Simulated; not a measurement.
# Ba2H2Ge2, r2SCAN: a self-consistent calculation at fixed positions

Program: an electronic-structure code (development build), plane waves with its own PAW datasets. The cell is a known structure type with other elements put in, then strained and with its atoms displaced. It was generated, and needn't be a real material.

## Input

Lengths are in Å, energies in eV and positions fractional. Keys for the starting density, mixing and convergence are left out.

```yaml
crystal:
  lattice:
    - [4.284518, -0.014147, -0.055442]
    - [-0.014147, 4.242213, 0.011352]
    - [-0.09034, 0.018498, 6.945585]
  atoms:
    - { symbol: Ba, position: [0.081891, 0.529172, 0.187302] }
    - { symbol: Ba, position: [0.491105, 0.933295, 0.78871] }
    - { symbol: H, position: [0.036668, 0.042161, 0.984568] }
    - { symbol: H, position: [0.547773, 0.559401, 0.945195] }
    - { symbol: Ge, position: [0.968346, 0.509787, 0.629756] }
    - { symbol: Ge, position: [0.471204, 0.09336, 0.341842] }
kpoints:
  mp_grid: { grid: [4, 4, 3], shift: [0.0, 0.0, 0.0] }
magnetization:
  spin_polarized: false
scf:
  occupations: { method: fermi_dirac }
  lower_state_search: "off"
hamiltonian:
  pseudopotentials: { kind: paw }
  xc: r2scan
total_charge: -1
basis:
  ecutwfc: 500
```

## Result

- Free energy: -20556.0954 eV per cell, -3426.0159 eV per atom (its zero depends on the PAW datasets)
- Energy extrapolated to zero smearing: -20556.0436 eV per cell
- Valence electrons: 51
- k-points at the start of the run: 26
- Spin: not polarised

Electrons near each atom are the smooth valence density's integral over a sphere (radii in Å: Ba 1.40, H 0.66, Ge 1.40). The spheres may overlap, only waves up to 11 Å⁻¹ are summed, and the values aren't ionic charges.

| Atom | Electrons |
|---|---|
| Ba 1 | 7.59 |
| Ba 2 | 7.62 |
| H 3 | 0.66 |
| H 4 | 0.72 |
| Ge 5 | 12.84 |
| Ge 6 | 12.92 |

Long-wave Fourier components of the smooth valence density, as its integral over the cell times exp(-iG·r), in electrons:

| h k l | d, Å | Re | Im |
|---|---|---|---|
| 0 0 1 | 6.944 | -9.09 | -0.62 |
| 1 0 0 | 4.283 | -0.78 | -2.83 |
| 0 1 0 | 4.242 | -2.24 | -2.27 |
| 1 0 -1 | 3.688 | 4.22 | -9.25 |
| 0 1 1 | 3.628 | -4.82 | -3.49 |
| 0 1 -1 | 3.612 | 8.35 | 10.7 |
| 1 0 1 | 3.604 | -6.02 | 6.82 |
| 0 0 2 | 3.472 | -10.1 | -1.18 |
| 1 -1 0 | 3.024 | -21.3 | -6.93 |
| 1 1 0 | 3.004 | -22.8 | 2.27 |
| 1 -1 -1 | 2.795 | 13.3 | 6.55 |
| 1 1 -1 | 2.772 | 3.45 | -1.72 |
| 1 -1 1 | 2.750 | 5.60 | 4.99 |
| 1 1 1 | 2.743 | 17.6 | -1.27 |

This state isn't known to be the ground state.
